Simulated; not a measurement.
# Co3Hg, PBE: a self-consistent calculation at fixed positions

Program: an electronic-structure code (development build), plane waves with its own PAW datasets. The cell is a known structure type with other elements put in, then strained and with its atoms displaced. It was generated, and needn't be a real material.

## Input

Lengths are in Å, energies in eV and positions fractional. Keys for the starting density, mixing and convergence are left out.

```yaml
crystal:
  lattice:
    - [3.669733, -0.000248, -0.000602]
    - [-0.000248, 3.670671, -0.000641]
    - [-0.000602, -0.000641, 3.672128]
  atoms:
    - { symbol: Co, position: [0.039434, 0.46625, 0.488971] }
    - { symbol: Co, position: [0.538885, 0.021882, 0.452687] }
    - { symbol: Co, position: [0.447918, 0.540606, 0.972689] }
    - { symbol: Hg, position: [0.054291, 0.01807, 0.015559] }
kpoints:
  mp_grid: { grid: [5, 5, 5], shift: [0.0, 0.0, 0.0] }
magnetization:
  spin_polarized: false
scf:
  occupations: { method: fermi_dirac }
  lower_state_search: "off"
hamiltonian:
  pseudopotentials: { kind: paw }
  xc: pbe
basis:
  ecutwfc: 420
```

## Result

- Free energy: -29188.3099 eV per cell, -7297.0775 eV per atom (its zero depends on the PAW datasets)
- Energy extrapolated to zero smearing: -29188.1477 eV per cell
- Valence electrons: 71
- k-points at the start of the run: 63
- Spin: not polarised

Electrons near each atom are the smooth valence density's integral over a sphere (radii in Å: Co 1.39, Hg 1.40). The spheres may overlap, only waves up to 11 Å⁻¹ are summed, and the values aren't ionic charges.

| Atom | Electrons |
|---|---|
| Co 1 | 17.00 |
| Co 2 | 17.00 |
| Co 3 | 17.15 |
| Hg 4 | 19.21 |

Long-wave Fourier components of the smooth valence density, as its integral over the cell times exp(-iG·r), in electrons:

| h k l | d, Å | Re | Im |
|---|---|---|---|
| 0 0 1 | 3.672 | 0.96 | -4.06 |
| 0 1 0 | 3.671 | 1.12 | -2.95 |
| 1 0 0 | 3.670 | 0.47 | -9.32 |
| 0 1 -1 | 2.596 | 1.27 | 11.2 |
| 1 0 -1 | 2.596 | -2.00 | -6.81 |
| 0 1 1 | 2.596 | -1.26 | 0.08 |
| 1 -1 0 | 2.595 | -1.66 | 10.4 |
| 1 0 1 | 2.595 | -0.18 | -7.50 |
| 1 1 0 | 2.595 | -1.03 | 0.82 |
| 1 1 -1 | 2.120 | 35.6 | -11.3 |
| 1 -1 1 | 2.119 | 34.3 | 2.26 |
| 1 -1 -1 | 2.119 | 35.4 | -6.08 |
| 1 1 1 | 2.119 | 36.9 | -2.48 |
| 0 0 2 | 1.836 | 30.9 | 7.87 |

This state isn't known to be the ground state.
